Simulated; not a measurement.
# Ge4N4O2, PBE: a self-consistent calculation at fixed positions

Program: an electronic-structure code (development build), plane waves with its own PAW datasets. The cell is a known structure type with other elements put in, at an estimated volume, with no exact symmetry. It was generated, and needn't be a real material.

## Input

Lengths are in Å, energies in eV and positions fractional. Keys for the starting density, mixing and convergence are left out.

```yaml
crystal:
  lattice:
    - [4.72406625, 2.93351275, -0.00362669]
    - [4.71493912, -2.91871703, -0.02346775]
    - [0.014838, -0.0176139, -5.20737418]
  atoms:
    - { symbol: Ge, position: [0.319303, 0.02171, 0.64241] }
    - { symbol: Ge, position: [0.672432, 0.966184, 0.150337] }
    - { symbol: Ge, position: [0.979066, 0.668202, 0.64813] }
    - { symbol: Ge, position: [0.034062, 0.313987, 0.149773] }
    - { symbol: "N", position: [0.346389, 0.047552, 0.299239] }
    - { symbol: "N", position: [0.654842, 0.9331, 0.803474] }
    - { symbol: "N", position: [0.940198, 0.660445, 0.314445] }
    - { symbol: "N", position: [0.062133, 0.341537, 0.809723] }
    - { symbol: O, position: [0.26932, 0.734982, 0.783206] }
    - { symbol: O, position: [0.741691, 0.259518, 0.281611] }
kpoints:
  mp_grid: { grid: [4, 4, 4], shift: [0.0, 0.0, 0.5] }
magnetization:
  spin_polarized: false
scf:
  occupations: { method: fermi_dirac, width: 0.047 }
hamiltonian:
  pseudopotentials: { kind: paw }
  xc: pbe
basis:
  ecutwfc: 420
```

## Result

- Free energy: -19849.7744 eV per cell, -1984.9774 eV per atom (its zero depends on the PAW datasets)
- Energy extrapolated to zero smearing: -19849.7744 eV per cell
- Valence electrons: 88
- k-points at the start of the run: 32
- Spin: not polarised

Electrons near each atom are the smooth valence density's integral over a sphere (radii in Å: Ge 1.40, N 1.02, O 0.95). The spheres may overlap, only waves up to 11 Å⁻¹ are summed, and the values aren't ionic charges.

| Atom | Electrons |
|---|---|
| Ge 1 | 14.01 |
| Ge 2 | 14.01 |
| Ge 3 | 14.09 |
| Ge 4 | 13.99 |
| N 5 | 5.13 |
| N 6 | 5.03 |
| N 7 | 5.09 |
| N 8 | 5.10 |
| O 9 | 5.62 |
| O 10 | 5.60 |

Long-wave Fourier components of the smooth valence density, as the integral over the cell of the density times exp(-iG·r), in electrons:

| h k l | d, Å | Re | Im |
|---|---|---|---|
| 0 0 1 | 5.207 | -0.51 | -0.41 |
| 1 0 0 | 4.981 | 14.8 | -1.18 |
| 0 1 0 | 4.967 | 15.2 | 0.83 |
| 1 1 0 | 4.719 | -30.4 | -1.56 |
| 0 1 1 | 3.610 | -17.9 | -9.89 |
| 1 0 -1 | 3.604 | -18.5 | 7.74 |
| 1 0 1 | 3.594 | 17.4 | 8.32 |
| 0 1 -1 | 3.578 | 18.3 | -7.02 |
| 1 1 1 | 3.507 | -0.45 | 0.37 |
| 1 1 -1 | 3.487 | -0.05 | -0.70 |
| 1 -1 0 | 2.926 | -22.2 | 1.11 |
| 2 1 0 | 2.775 | -28.6 | -0.20 |
| 1 2 0 | 2.768 | -28.7 | -2.65 |
| 0 0 2 | 2.604 | -26.8 | -22.4 |

This state isn't known to be the ground state.
